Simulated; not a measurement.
# Tl2Ti2P2S10Br, r2SCAN: a self-consistent calculation at fixed positions

Program: an electronic-structure code (development build), plane waves with its own PAW datasets. The cell is a crystal's, with a point defect. It was generated, and needn't be a real material.

## Input

Lengths are in Å, energies in eV and positions fractional. Keys for the starting density, mixing and convergence are left out.

```yaml
crystal:
  lattice:
    - [6.545499, 0.058464, 0.124194]
    - [-0.182623, 7.368316, -0.14539]
    - [-1.110987, -2.866242, 8.915489]
  atoms:
    - { symbol: Tl, position: [0.304509, 0.288683, 0.520862] }
    - { symbol: Tl, position: [0.697502, 0.718125, 0.447193] }
    - { symbol: Ti, position: [0.491947, 0.264446, 0.993856] }
    - { symbol: Ti, position: [0.516905, 0.71885, 0.016145] }
    - { symbol: P, position: [0.708082, 0.108079, 0.281888] }
    - { symbol: P, position: [0.288696, 0.884077, 0.733475] }
    - { symbol: S, position: [0.370192, 0.050659, 0.171237] }
    - { symbol: S, position: [0.604961, 0.95349, 0.816135] }
    - { symbol: S, position: [0.341731, 0.505299, 0.132003] }
    - { symbol: S, position: [0.675538, 0.456711, 0.879204] }
    - { symbol: S, position: [0.819567, 0.309493, 0.192591] }
    - { symbol: S, position: [0.199624, 0.667022, 0.800788] }
    - { symbol: S, position: [0.181035, 0.171361, 0.840864] }
    - { symbol: S, position: [0.821754, 0.840522, 0.147787] }
    - { symbol: S, position: [0.76346, 0.199619, 0.499591] }
    - { symbol: S, position: [0.220681, 0.838031, 0.511647] }
    - { symbol: Br, position: [0.01532, 0.558924, 0.996165] }
kpoints:
  mp_grid: { grid: [3, 3, 2], shift: [0.5, 0.5, 0.5] }
magnetization:
  spin_polarized: false
scf:
  occupations: { method: fermi_dirac }
  lower_state_search: "off"
hamiltonian:
  pseudopotentials: { kind: paw }
  xc: r2scan
total_charge: -1
basis:
  ecutwfc: 500
```

## Result

- Free energy: -41298.8606 eV per cell, -2429.3447 eV per atom (its zero depends on the PAW datasets)
- Energy extrapolated to zero smearing: -41298.7794 eV per cell
- Valence electrons: 128
- k-points at the start of the run: 9
- Spin: not polarised

Electrons near each atom are the smooth valence density's integral over a sphere (radii in Å: Tl 1.40, Ti 1.40, P 1.39, S 1.32, Br 1.40). The spheres may overlap, only waves up to 11 Å⁻¹ are summed, and the values aren't ionic charges.

| Atom | Electrons |
|---|---|
| Tl 1 | 11.13 |
| Tl 2 | 11.12 |
| Ti 3 | 11.16 |
| Ti 4 | 10.98 |
| P 5 | 5.34 |
| P 6 | 5.47 |
| S 7 | 5.28 |
| S 8 | 5.42 |
| S 9 | 5.49 |
| S 10 | 5.47 |
| S 11 | 5.42 |
| S 12 | 5.55 |
| S 13 | 5.41 |
| S 14 | 5.53 |
| S 15 | 5.52 |
| S 16 | 5.45 |
| Br 17 | 6.29 |

Long-wave Fourier components of the smooth valence density, as its integral over the cell times exp(-iG·r), in electrons:

| h k l | d, Å | Re | Im |
|---|---|---|---|
| 0 0 1 | 8.878 | 15.7 | -2.20 |
| 0 1 0 | 6.976 | -2.54 | -0.21 |
| 0 1 -1 | 6.622 | -7.96 | 1.42 |
| 1 0 0 | 6.504 | -27.4 | -0.51 |
| 1 0 -1 | 5.556 | -27.4 | -0.56 |
| 1 0 1 | 4.983 | 3.19 | 1.23 |
| 1 -1 0 | 4.885 | 5.21 | -2.08 |
| 0 1 1 | 4.786 | -10.0 | 1.75 |
| 1 1 -1 | 4.724 | 0.35 | 0.41 |
| 1 1 0 | 4.638 | -9.81 | 2.28 |
| 1 -1 1 | 4.560 | -4.09 | -5.26 |
| 0 1 -2 | 4.453 | -12.0 | 0.69 |
| 0 0 2 | 4.439 | 27.3 | 1.48 |
| 1 -1 -1 | 4.046 | -12.1 | 2.42 |

This state isn't known to be the ground state.
